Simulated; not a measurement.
# LiZnP, a composed functional: a self-consistent calculation at fixed positions

Program: an electronic-structure code (development build), plane waves with its own PAW datasets. The cell matches entry 1538772 of the Crystallography Open Database, at 0.994 times its volume per atom.

## Input

Lengths are in Å, energies in eV and positions fractional. Keys for the starting density, mixing and convergence are left out.

```yaml
crystal:
  lattice:
    - [0.0, 2.883258, 2.883258]
    - [2.883258, 0.0, 2.883258]
    - [2.883258, 2.883258, 0.0]
  atoms:
    - { symbol: Li, position: [0.75, 0.75, 0.75] }
    - { symbol: Zn, position: [0.25, 0.25, 0.25] }
    - { symbol: P, position: [0.0, 0.0, 0.0] }
kpoints:
  mp_grid: { grid: [3, 3, 3], shift: [0, 0, 0] }
magnetization:
  spin_polarized: false
scf:
  occupations: { method: cold, width: 0.0798 }
hamiltonian:
  pseudopotentials: { kind: paw }
  xc: { exchange: pbesol, correlation: pbesol, exx: { coeff: 0.051 } }
basis:
  ecutwfc: 420
```

## Result

The hybrid ran on the mesh above. Its free energy and density were then corrected to a 5×5×5 mesh, by adding the change that a PBEsol run showed between the two meshes.

- Free energy: -4228.9891 eV per cell, -1409.6630 eV per atom (its zero depends on the PAW datasets)
- Valence electrons: 20
- k-points at the start of the run: 4
- Spin: not polarised

Electrons near each atom are the smooth valence density's integral over a sphere (radii in Å: Li 1.40, Zn 1.40, P 1.39). The spheres may overlap, only waves up to 11 Å⁻¹ are summed, and the values aren't ionic charges.

| Atom | Electrons |
|---|---|
| Li 1 | 2.90 |
| Zn 2 | 11.29 |
| P 3 | 4.59 |

Long-wave Fourier components of the smooth valence density, as its integral over the cell times exp(-iG·r), in electrons:

| h k l | d, Å | Re | Im |
|---|---|---|---|
| 0 0 1 | 3.329 | 2.24 | -6.92 |
| 0 1 0 | 3.329 | 2.24 | -6.92 |
| 1 0 0 | 3.329 | 2.24 | -6.92 |
| 1 1 1 | 3.329 | 2.24 | 6.92 |
| 0 1 1 | 2.883 | -8.38 | 0.00 |
| 1 0 1 | 2.883 | -8.38 | 0.00 |
| 1 1 0 | 2.883 | -8.38 | 0.00 |
| 0 1 -1 | 2.039 | 8.31 | 0.00 |
| 1 0 -1 | 2.039 | 8.31 | 0.00 |
| 1 1 2 | 2.039 | 8.31 | 0.00 |
| 1 2 1 | 2.039 | 8.31 | 0.00 |
| 1 -1 0 | 2.039 | 8.31 | 0.00 |
| 2 1 1 | 2.039 | 8.31 | 0.00 |
| 0 1 2 | 1.739 | -0.07 | 4.26 |

This state isn't known to be the ground state.
